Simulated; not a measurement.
# Sn2Te4, PBE: a self-consistent calculation at fixed positions

Program: an electronic-structure code (development build), plane waves with its own PAW datasets. The cell is a known structure type with other elements put in, then strained and with its atoms displaced. It was generated, and needn't be a real material.

## Input

Lengths are in Å, energies in eV and positions fractional. Keys for the starting density, mixing and convergence are left out.

```yaml
crystal:
  lattice:
    - [6.67229, 0.167236, 0.054588]
    - [0.187444, 6.944295, -0.106335]
    - [0.029923, -0.052005, 3.504632]
  atoms:
    - { symbol: Sn, position: [0.01413, 0.989605, 0.024243] }
    - { symbol: Sn, position: [0.460136, 0.520084, 0.532876] }
    - { symbol: Te, position: [0.179302, 0.409335, 0.925836] }
    - { symbol: Te, position: [0.776117, 0.673856, 0.099096] }
    - { symbol: Te, position: [0.656956, 0.163915, 0.503588] }
    - { symbol: Te, position: [0.320003, 0.807612, 0.501436] }
kpoints:
  mp_grid: { grid: [3, 3, 5], shift: [0.5, 0.5, 0.0] }
magnetization:
  spin_polarized: false
scf:
  occupations: { method: fermi_dirac }
  lower_state_search: "off"
hamiltonian:
  pseudopotentials: { kind: paw }
  xc: pbe
basis:
  ecutwfc: 420
```

## Result

- Free energy: -39962.2738 eV per cell, -6660.3790 eV per atom (its zero depends on the PAW datasets)
- Energy extrapolated to zero smearing: -39962.2136 eV per cell
- Valence electrons: 92
- k-points at the start of the run: 23
- Spin: not polarised

Electrons near each atom are the smooth valence density's integral over a sphere (radii in Å: Sn 1.40, Te 1.40). The spheres may overlap, only waves up to 11 Å⁻¹ are summed, and the values aren't ionic charges.

| Atom | Electrons |
|---|---|
| Sn 1 | 12.22 |
| Sn 2 | 12.96 |
| Te 3 | 14.22 |
| Te 4 | 14.13 |
| Te 5 | 14.06 |
| Te 6 | 14.57 |

Long-wave Fourier components of the smooth valence density, as its integral over the cell times exp(-iG·r), in electrons:

| h k l | d, Å | Re | Im |
|---|---|---|---|
| 0 1 0 | 6.935 | -6.07 | 8.40 |
| 1 0 0 | 6.665 | -5.10 | -3.90 |
| 1 1 0 | 4.936 | 13.4 | 6.25 |
| 1 -1 0 | 4.684 | 7.24 | 7.65 |
| 0 0 1 | 3.503 | -3.06 | -0.58 |
| 0 2 0 | 3.467 | 3.28 | -2.47 |
| 2 0 0 | 3.332 | -10.2 | -3.43 |
| 0 1 -1 | 3.166 | -10.3 | 5.00 |
| 1 2 0 | 3.144 | 35.3 | -1.58 |
| 1 0 1 | 3.124 | 40.5 | -0.19 |
| 0 1 1 | 3.089 | 4.43 | -2.84 |
| 1 0 -1 | 3.078 | 20.7 | 4.07 |
| 2 1 0 | 3.067 | -15.4 | -8.34 |
| 1 -2 0 | 3.012 | -20.8 | -16.2 |

This state isn't known to be the ground state.
